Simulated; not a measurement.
# CrS2Tl, a composed functional: a self-consistent calculation at fixed positions

Program: an electronic-structure code (development build), plane waves with its own PAW datasets. The cell is a crystal's, with a point defect. It was generated, and needn't be a real material.

## Input

Lengths are in Å, energies in eV and positions fractional. Keys for the starting density, mixing and convergence are left out.

```yaml
crystal:
  lattice:
    - [3.56483, -0.000864, -0.003543]
    - [-1.783163, 3.053956, -0.033254]
    - [-1.789981, 0.934744, 7.439937]
  atoms:
    - { symbol: Cr, position: [0.163328, 0.835651, 0.492139], spin: 3.0 }
    - { symbol: S, position: [0.383981, 0.603913, 0.177248] }
    - { symbol: Tl, position: [0.00585, 0.004343, 0.003048] }
    - { symbol: S, position: [0.595209, 0.36888, 0.835501] }
kpoints:
  mp_grid: { grid: [4, 4, 1], shift: [0, 0, 0] }
magnetization:
  spin_polarized: true
scf:
  occupations: { method: fermi_dirac, width: 0.1034 }
hamiltonian:
  pseudopotentials: { kind: paw }
  xc: { preset: r2scan0, exx: 0.103 }
basis:
  ecutwfc: 500
```

## Result

The hybrid ran on the mesh above. Its free energy and density were then corrected to a 6×6×3 mesh, by adding the change that an r2SCAN run showed between the two meshes.

- Free energy: -16648.3490 eV per cell, -4162.0873 eV per atom (its zero depends on the PAW datasets)
- Valence electrons: 39
- k-points at the start of the run: 10
- Spin: collinear
- Total spin moment of the cell: about 5.0 μB

Electrons near each atom are the smooth valence density's integral over a sphere (radii in Å: Cr 1.40, S 1.32, Tl 1.40). The spheres may overlap, only waves up to 11 Å⁻¹ are summed, and the values aren't ionic charges. The spin moments are the program's own, from other spheres that don't overlap.

| Atom | Electrons | Spin moment, μB |
|---|---|---|
| Cr 1 | 12.68 | 4.47 |
| S 2 | 5.62 | 0.01 |
| Tl 3 | 11.83 | 0.01 |
| S 4 | 5.64 | 0.01 |

Long-wave Fourier components of the smooth valence density, as its integral over the cell times exp(-iG·r), in electrons:

| h k l | d, Å | Re | Im |
|---|---|---|---|
| 0 0 1 | 7.448 | 3.65 | -1.06 |
| 0 0 2 | 3.724 | 14.9 | 1.05 |
| 1 -1 -1 | 3.046 | 7.57 | 8.18 |
| 1 0 0 | 3.044 | 7.62 | -8.70 |
| 0 1 0 | 3.034 | 7.84 | 7.63 |
| 1 0 -1 | 2.977 | 3.27 | 8.28 |
| 1 -1 0 | 2.976 | 3.34 | -8.41 |
| 0 1 1 | 2.928 | 3.59 | -8.49 |
| 0 1 -1 | 2.705 | -2.86 | -7.96 |
| 1 -1 -2 | 2.686 | -2.75 | -7.42 |
| 1 0 1 | 2.681 | -2.80 | 6.86 |
| 1 0 -2 | 2.551 | 13.0 | -7.15 |
| 1 -1 1 | 2.547 | 12.9 | 7.33 |
| 0 1 2 | 2.495 | 12.6 | 7.24 |

This state isn't known to be the ground state. A hybrid can settle in a wrong state on a partly filled d or f shell, so these values are doubtful.
